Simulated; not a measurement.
# Mn4S10Ni2, a composed functional: a self-consistent calculation at fixed positions

Program: an electronic-structure code (development build), plane waves with its own PAW datasets. The cell is a known structure type with other elements put in, at an estimated volume. It was generated, and needn't be a real material.

## Input

Lengths are in Å, energies in eV and positions fractional. Keys for the starting density, mixing and convergence are left out.

```yaml
crystal:
  lattice:
    - [3.310595, 0.0, 0.0]
    - [1.655297, -6.081678, 0.0]
    - [0.0, 0.0, -14.816161]
  atoms:
    - { symbol: Mn, position: [0.72116, 0.55768, 0.88978] }
    - { symbol: Mn, position: [0.27884, 0.44232, 0.38978] }
    - { symbol: Mn, position: [0.27884, 0.44232, 0.11022] }
    - { symbol: Mn, position: [0.72116, 0.55768, 0.61022] }
    - { symbol: S, position: [0.82679, 0.34642, 0.75] }
    - { symbol: S, position: [0.17321, 0.65358, 0.25] }
    - { symbol: S, position: [0.35417, 0.29166, 0.95066] }
    - { symbol: S, position: [0.64583, 0.70834, 0.45066] }
    - { symbol: S, position: [0.64583, 0.70834, 0.04934] }
    - { symbol: S, position: [0.35417, 0.29166, 0.54934] }
    - { symbol: S, position: [0.08046, 0.83908, 0.86227] }
    - { symbol: S, position: [0.91954, 0.16092, 0.36227] }
    - { symbol: S, position: [0.91954, 0.16092, 0.13773] }
    - { symbol: S, position: [0.08046, 0.83908, 0.63773] }
    - { symbol: Ni, position: [0.20096, 0.59808, 0.75] }
    - { symbol: Ni, position: [0.79904, 0.40192, 0.25] }
kpoints:
  mp_grid: { grid: [6, 3, 2], shift: [0.5, 0.0, 0.5] }
magnetization:
  spin_polarized: false
scf:
  occupations: { method: fermi_dirac }
  lower_state_search: "off"
hamiltonian:
  pseudopotentials: { kind: paw }
  xc:
    exchange: { pbe: { weight: 1.0, kappa: 1.029, mu: 0.2769 } }
    correlation: { pbe: { weight: 1.0, beta: 0.0643 } }
basis:
  ecutwfc: 420
```

## Result

- Free energy: -36573.8463 eV per cell, -2285.8654 eV per atom (its zero depends on the PAW datasets)
- Energy extrapolated to zero smearing: -36573.4927 eV per cell
- Valence electrons: 156
- k-points at the start of the run: 9
- Spin: not polarised

Electrons near each atom are the smooth valence density's integral over a sphere (radii in Å: Mn 1.40, S 1.32, Ni 1.38). The spheres may overlap, only waves up to 11 Å⁻¹ are summed, and the values aren't ionic charges.

| Atom | Electrons |
|---|---|
| Mn 1 | 14.51 |
| Mn 2 | 14.51 |
| Mn 3 | 14.51 |
| Mn 4 | 14.51 |
| S 5 | 5.35 |
| S 6 | 5.35 |
| S 7 | 5.15 |
| S 8 | 5.15 |
| S 9 | 5.15 |
| S 10 | 5.15 |
| S 11 | 5.23 |
| S 12 | 5.23 |
| S 13 | 5.23 |
| S 14 | 5.23 |
| Ni 15 | 18.09 |
| Ni 16 | 18.09 |

Long-wave Fourier components of the smooth valence density, as its integral over the cell times exp(-iG·r), in electrons:

| h k l | d, Å | Re | Im |
|---|---|---|---|
| 0 0 2 | 7.408 | -20.4 | 0.00 |
| 0 1 0 | 6.082 | -77.7 | 0.00 |
| 0 1 1 | 5.626 | -29.8 | 0.00 |
| 0 1 -1 | 5.626 | 29.8 | 0.00 |
| 0 1 2 | 4.701 | 16.8 | 0.00 |
| 0 1 -2 | 4.701 | 16.8 | 0.00 |
| 0 1 3 | 3.834 | 1.76 | 0.00 |
| 0 1 -3 | 3.834 | -1.76 | 0.00 |
| 0 0 4 | 3.704 | -15.2 | 0.00 |
| 1 1 0 | 3.194 | 6.30 | 0.00 |
| 1 0 0 | 3.194 | 6.30 | 0.00 |
| 0 1 4 | 3.163 | 4.73 | 0.00 |
| 0 1 -4 | 3.163 | 4.73 | 0.00 |
| 1 0 1 | 3.123 | 1.48 | 0.00 |

This state isn't known to be the ground state.
